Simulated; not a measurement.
# Er, PBE: a self-consistent calculation at fixed positions

Program: an electronic-structure code (development build), plane waves with its own PAW datasets. The cell is a known structure type with other elements put in, then strained and with its atoms displaced. It was generated, and needn't be a real material.

## Input

Lengths are in Å, energies in eV and positions fractional. Keys for the starting density, mixing and convergence are left out.

```yaml
crystal:
  lattice:
    - [-1.755379, 1.76844, 1.731212]
    - [1.770847, -1.787231, 1.76547]
    - [1.725843, 1.757694, -1.750003]
  atoms:
    - { symbol: Er, position: [0.981226, 0.968298, 0.018134] }
kpoints:
  mp_grid: { grid: [7, 7, 7], shift: [0.5, 0.5, 0.0] }
magnetization:
  spin_polarized: false
scf:
  occupations: { method: fermi_dirac }
  lower_state_search: "off"
hamiltonian:
  pseudopotentials: { kind: paw }
  xc: pbe
basis:
  ecutwfc: 420
```

## Result

- Free energy: -12085.6301 eV per cell, -12085.6301 eV per atom (its zero depends on the PAW datasets)
- Energy extrapolated to zero smearing: -12085.4118 eV per cell
- Valence electrons: 22
- k-points at the start of the run: 172
- Spin: not polarised

Electrons near each atom are the smooth valence density's integral over a sphere (radii in Å: Er 1.40). The spheres may overlap, only waves up to 11 Å⁻¹ are summed, and the values aren't ionic charges.

| Atom | Electrons |
|---|---|
| Er 1 | 20.36 |

Long-wave Fourier components of the smooth valence density, as its integral over the cell times exp(-iG·r), in electrons:

| h k l | d, Å | Re | Im |
|---|---|---|---|
| 1 -1 0 | 2.504 | 12.7 | -1.03 |
| 0 1 -1 | 2.496 | 12.1 | 3.91 |
| 0 1 0 | 2.483 | 12.4 | 2.50 |
| 1 0 0 | 2.470 | 12.5 | 1.48 |
| 0 0 1 | 2.462 | 12.5 | -1.43 |
| 1 0 -1 | 2.462 | 12.2 | 2.88 |
| 1 -1 1 | 1.763 | 8.59 | -1.70 |
| 1 1 -1 | 1.748 | 7.87 | 3.62 |
| 1 -1 -1 | 1.748 | 8.65 | 0.28 |
| 1 -2 1 | 1.451 | 5.76 | -2.40 |
| 1 -2 0 | 1.444 | 5.94 | -1.71 |
| 0 2 -1 | 1.443 | 5.38 | 3.02 |
| 2 -1 0 | 1.436 | 6.11 | 0.22 |
| 2 -1 -1 | 1.431 | 5.99 | 0.91 |

This state isn't known to be the ground state.
